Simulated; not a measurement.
# Tl2Pd6, PBE: a self-consistent calculation at fixed positions

Program: an electronic-structure code (development build), plane waves with its own PAW datasets. The cell is strained, with displaced atoms. It was generated, and needn't be a real material.

## Input

Lengths are in Å, energies in eV and positions fractional. Keys for the starting density, mixing and convergence are left out.

```yaml
crystal:
  lattice:
    - [-2.179723, 6.552335, 3.858578]
    - [4.150086, -0.06078, -0.014942]
    - [2.058162, 2.10826, -3.79996]
  atoms:
    - { symbol: Tl, position: [0.002346, 0.019357, 0.967739] }
    - { symbol: Tl, position: [0.510786, 0.975244, 0.474764] }
    - { symbol: Pd, position: [0.423531, 0.297187, 0.904946] }
    - { symbol: Pd, position: [0.869104, 0.262653, 0.331793] }
    - { symbol: Pd, position: [0.119906, 0.677609, 0.625171] }
    - { symbol: Pd, position: [0.60243, 0.718825, 0.149023] }
    - { symbol: Pd, position: [0.230555, 0.481583, 0.205141] }
    - { symbol: Pd, position: [0.702353, 0.419041, 0.799205] }
kpoints:
  mp_grid: { grid: [3, 5, 4], shift: [0.5, 0.0, 0.5] }
magnetization:
  spin_polarized: false
scf:
  occupations: { method: fermi_dirac }
  lower_state_search: "off"
hamiltonian:
  pseudopotentials: { kind: paw }
  xc: pbe
basis:
  ecutwfc: 420
```

## Result

- Free energy: -64723.7936 eV per cell, -8090.4742 eV per atom (its zero depends on the PAW datasets)
- Energy extrapolated to zero smearing: -64723.7200 eV per cell
- Valence electrons: 134
- k-points at the start of the run: 30
- Spin: not polarised

Electrons near each atom are the smooth valence density's integral over a sphere (radii in Å: Tl 1.40, Pd 1.40). The spheres may overlap, only waves up to 11 Å⁻¹ are summed, and the values aren't ionic charges.

| Atom | Electrons |
|---|---|
| Tl 1 | 11.43 |
| Tl 2 | 11.56 |
| Pd 3 | 17.70 |
| Pd 4 | 17.27 |
| Pd 5 | 17.29 |
| Pd 6 | 17.51 |
| Pd 7 | 17.27 |
| Pd 8 | 17.59 |

Long-wave Fourier components of the smooth valence density, as its integral over the cell times exp(-iG·r), in electrons:

| h k l | d, Å | Re | Im |
|---|---|---|---|
| 1 0 0 | 7.570 | -7.47 | 3.10 |
| 0 0 1 | 4.353 | 11.6 | -5.62 |
| 1 0 -1 | 3.807 | -12.2 | 2.20 |
| 2 0 0 | 3.785 | 4.00 | -14.3 |
| 1 0 1 | 3.741 | -11.8 | -0.60 |
| 1 -1 0 | 3.662 | -6.38 | 6.00 |
| 1 -1 -1 | 3.654 | -5.66 | -2.40 |
| 0 1 0 | 3.632 | -21.8 | -8.68 |
| 0 1 1 | 3.596 | -4.55 | -10.6 |
| 2 -1 -1 | 3.051 | 11.9 | -2.43 |
| 2 -1 0 | 3.039 | -8.37 | 6.51 |
| 1 1 0 | 2.990 | 9.73 | 5.24 |
| 1 1 1 | 2.953 | -7.35 | 11.4 |
| 2 0 -1 | 2.885 | -5.97 | -2.63 |

This state isn't known to be the ground state.
